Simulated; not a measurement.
# Cu2Yb2As4, PBE: a self-consistent calculation at fixed positions

Program: an electronic-structure code (development build), plane waves with its own PAW datasets. The cell is strained, with displaced atoms. It was generated, and needn't be a real material.

## Input

Lengths are in Å, energies in eV and positions fractional. Keys for the starting density, mixing and convergence are left out.

```yaml
crystal:
  lattice:
    - [3.824294, -0.000955, -0.076643]
    - [-0.000955, 3.987855, -0.083647]
    - [-0.19436, -0.212122, 9.385514]
  atoms:
    - { symbol: Cu, position: [0.751107, 0.228451, 0.493551] }
    - { symbol: Cu, position: [0.253978, 0.756337, 0.501664] }
    - { symbol: Yb, position: [0.267927, 0.244485, 0.2375] }
    - { symbol: Yb, position: [0.745237, 0.737722, 0.766589] }
    - { symbol: As, position: [0.762339, 0.254041, 0.007126] }
    - { symbol: As, position: [0.244922, 0.768501, 0.002071] }
    - { symbol: As, position: [0.758487, 0.775561, 0.330358] }
    - { symbol: As, position: [0.237974, 0.242391, 0.655507] }
kpoints:
  mp_grid: { grid: [5, 5, 2], shift: [0.5, 0.0, 0.0] }
magnetization:
  spin_polarized: false
scf:
  occupations: { method: fermi_dirac }
  lower_state_search: "off"
hamiltonian:
  pseudopotentials: { kind: paw }
  xc: pbe
basis:
  ecutwfc: 420
```

## Result

- Free energy: -60269.9021 eV per cell, -7533.7378 eV per atom (its zero depends on the PAW datasets)
- Energy extrapolated to zero smearing: -60269.7730 eV per cell
- Valence electrons: 146
- k-points at the start of the run: 26
- Spin: not polarised

Electrons near each atom are the smooth valence density's integral over a sphere (radii in Å: Cu 1.40, Yb 1.40, As 1.40). The spheres may overlap, only waves up to 11 Å⁻¹ are summed, and the values aren't ionic charges.

| Atom | Electrons |
|---|---|
| Cu 1 | 18.82 |
| Cu 2 | 18.77 |
| Yb 3 | 22.19 |
| Yb 4 | 22.12 |
| As 5 | 14.08 |
| As 6 | 14.08 |
| As 7 | 14.32 |
| As 8 | 14.33 |

Long-wave Fourier components of the smooth valence density, as its integral over the cell times exp(-iG·r), in electrons:

| h k l | d, Å | Re | Im |
|---|---|---|---|
| 0 0 1 | 9.373 | -19.0 | -2.10 |
| 0 0 2 | 4.687 | 7.73 | -0.42 |
| 0 1 0 | 3.985 | 5.54 | -0.14 |
| 1 0 0 | 3.822 | -0.20 | 0.09 |
| 0 1 -1 | 3.726 | 15.4 | 4.48 |
| 0 1 1 | 3.611 | -21.1 | -2.09 |
| 1 0 -1 | 3.591 | 16.2 | -0.35 |
| 1 0 1 | 3.490 | -14.9 | 2.85 |
| 0 0 3 | 3.124 | 2.16 | 0.01 |
| 0 1 -2 | 3.103 | 26.5 | -1.93 |
| 1 0 -2 | 3.023 | 27.3 | -1.51 |
| 0 1 2 | 2.973 | -19.6 | -0.48 |
| 1 0 2 | 2.905 | -21.6 | -1.72 |
| 1 -1 0 | 2.761 | 3.12 | -0.87 |

This state isn't known to be the ground state.
